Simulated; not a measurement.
# CuO2Ca2Br2, a composed functional: a self-consistent calculation at fixed positions

Program: an electronic-structure code (development build), plane waves with its own PAW datasets. The cell matches entry 2002175 of the Crystallography Open Database, at 1.030 times its volume per atom.

## Input

Lengths are in Å, energies in eV and positions fractional. Keys for the starting density, mixing and convergence are left out.

```yaml
crystal:
  lattice:
    - [0.0, 3.914043, 0.0]
    - [3.914043, 0.0, 0.0]
    - [1.957022, 1.957022, -8.718973]
  atoms:
    - { symbol: Cu, position: [0.0, 0.0, 0.0] }
    - { symbol: O, position: [0.5, 0.0, 0.0] }
    - { symbol: O, position: [0.0, 0.5, 0.0] }
    - { symbol: Ca, position: [0.4097, 0.4097, 0.1806] }
    - { symbol: Ca, position: [0.5903, 0.5903, 0.8194] }
    - { symbol: Br, position: [0.1707, 0.1707, 0.6586] }
    - { symbol: Br, position: [0.8293, 0.8293, 0.3414] }
kpoints:
  mp_grid: { grid: [5, 5, 2], shift: [0.0, 0.0, 0.0] }
magnetization:
  spin_polarized: false
scf:
  occupations: { method: fermi_dirac, width: 0.0116 }
  lower_state_search: "off"
hamiltonian:
  pseudopotentials: { kind: paw }
  xc: { exchange: slater, correlation: pbe }
basis:
  ecutwfc: 420
```

## Result

- Free energy: -16438.3613 eV per cell, -2348.3373 eV per atom (its zero depends on the PAW datasets)
- Energy extrapolated to zero smearing: -16438.3606 eV per cell
- Valence electrons: 65
- k-points at the start of the run: 18
- Spin: not polarised

Electrons near each atom are the smooth valence density's integral over a sphere (radii in Å: Cu 1.40, O 0.95, Ca 1.40, Br 1.40). The spheres may overlap, only waves up to 11 Å⁻¹ are summed, and the values aren't ionic charges.

| Atom | Electrons |
|---|---|
| Cu 1 | 19.11 |
| O 2 | 5.58 |
| O 3 | 5.58 |
| Ca 4 | 8.46 |
| Ca 5 | 8.46 |
| Br 6 | 6.01 |
| Br 7 | 6.01 |

Long-wave Fourier components of the smooth valence density, as its integral over the cell times exp(-iG·r), in electrons:

| h k l | d, Å | Re | Im |
|---|---|---|---|
| 0 0 1 | 8.719 | 30.7 | 0.00 |
| 0 0 2 | 4.359 | 14.0 | 0.00 |
| 0 1 0 | 3.819 | 8.49 | 0.00 |
| 0 1 1 | 3.819 | 8.49 | 0.00 |
| 1 0 0 | 3.819 | 8.49 | 0.00 |
| 1 0 1 | 3.819 | 8.49 | 0.00 |
| 0 1 2 | 3.247 | 9.87 | 0.00 |
| 0 1 -1 | 3.247 | 9.87 | 0.00 |
| 1 0 2 | 3.247 | 9.87 | 0.00 |
| 1 0 -1 | 3.247 | 9.87 | 0.00 |
| 0 0 3 | 2.906 | 17.5 | 0.00 |
| 1 -1 0 | 2.768 | 20.7 | 0.00 |
| 1 1 1 | 2.768 | 20.7 | 0.00 |
| 1 1 0 | 2.638 | 7.46 | 0.00 |

This state isn't known to be the ground state.
